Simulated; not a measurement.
# Fe2Pt4H2, PBE: a self-consistent calculation at fixed positions

Program: an electronic-structure code (development build), plane waves with its own PAW datasets. The cell is a known structure type with other elements put in, at an estimated volume. It was generated, and needn't be a real material.

## Input

Lengths are in Å, energies in eV and positions fractional. Keys for the starting density, mixing and convergence are left out.

```yaml
crystal:
  lattice:
    - [-4.503849, 0.0, 0.0]
    - [0.0, 0.0, 3.561183]
    - [0.0, 7.215468, 1.780591]
  atoms:
    - { symbol: Fe, position: [0.75, 0.19, 0.62] }
    - { symbol: Fe, position: [0.25, 0.81, 0.38] }
    - { symbol: Pt, position: [0.75, 0.81, 0.38] }
    - { symbol: Pt, position: [0.25, 0.19, 0.62] }
    - { symbol: Pt, position: [0.75, 0.577, 0.846] }
    - { symbol: Pt, position: [0.25, 0.423, 0.154] }
    - { symbol: H, position: [0.0, 0.0, 0.0] }
    - { symbol: H, position: [0.5, 0.0, 0.0] }
kpoints:
  mp_grid: { grid: [4, 5, 3], shift: [0.5, 0.5, 0.0] }
magnetization:
  spin_polarized: false
scf:
  occupations: { method: gaussian, width: 0.055 }
  lower_state_search: "off"
hamiltonian:
  pseudopotentials: { kind: paw }
  xc: pbe
basis:
  ecutwfc: 420
```

## Result

- Free energy: -59077.0059 eV per cell, -7384.6257 eV per atom (its zero depends on the PAW datasets)
- Energy extrapolated to zero smearing: -59076.9962 eV per cell
- Valence electrons: 106
- k-points at the start of the run: 16
- Spin: not polarised

Electrons near each atom are the smooth valence density's integral over a sphere (radii in Å: Fe 1.40, Pt 1.40, H 0.66). The spheres may overlap, only waves up to 11 Å⁻¹ are summed, and the values aren't ionic charges.

| Atom | Electrons |
|---|---|
| Fe 1 | 16.46 |
| Fe 2 | 16.46 |
| Pt 3 | 17.09 |
| Pt 4 | 17.09 |
| Pt 5 | 16.75 |
| Pt 6 | 16.75 |
| H 7 | 0.47 |
| H 8 | 0.47 |

Long-wave Fourier components of the smooth valence density, as its integral over the cell times exp(-iG·r), in electrons:

| h k l | d, Å | Re | Im |
|---|---|---|---|
| 0 0 1 | 7.215 | -25.3 | 0.00 |
| 1 0 1 | 3.821 | -21.2 | 0.00 |
| 1 0 -1 | 3.821 | 21.2 | 0.00 |
| 0 0 2 | 3.608 | -4.39 | 0.00 |
| 0 1 1 | 3.458 | -2.23 | 0.00 |
| 0 1 0 | 3.458 | -2.23 | 0.00 |
| 0 1 2 | 2.862 | -39.9 | 0.00 |
| 0 1 -1 | 2.862 | -39.9 | 0.00 |
| 1 0 2 | 2.816 | -17.2 | 0.00 |
| 1 0 -2 | 2.816 | 17.2 | 0.00 |
| 1 1 0 | 2.743 | -7.54 | 0.00 |
| 1 1 1 | 2.743 | 7.54 | 0.00 |
| 1 -1 0 | 2.743 | 7.54 | 0.00 |
| 1 -1 -1 | 2.743 | -7.54 | 0.00 |

This state isn't known to be the ground state.
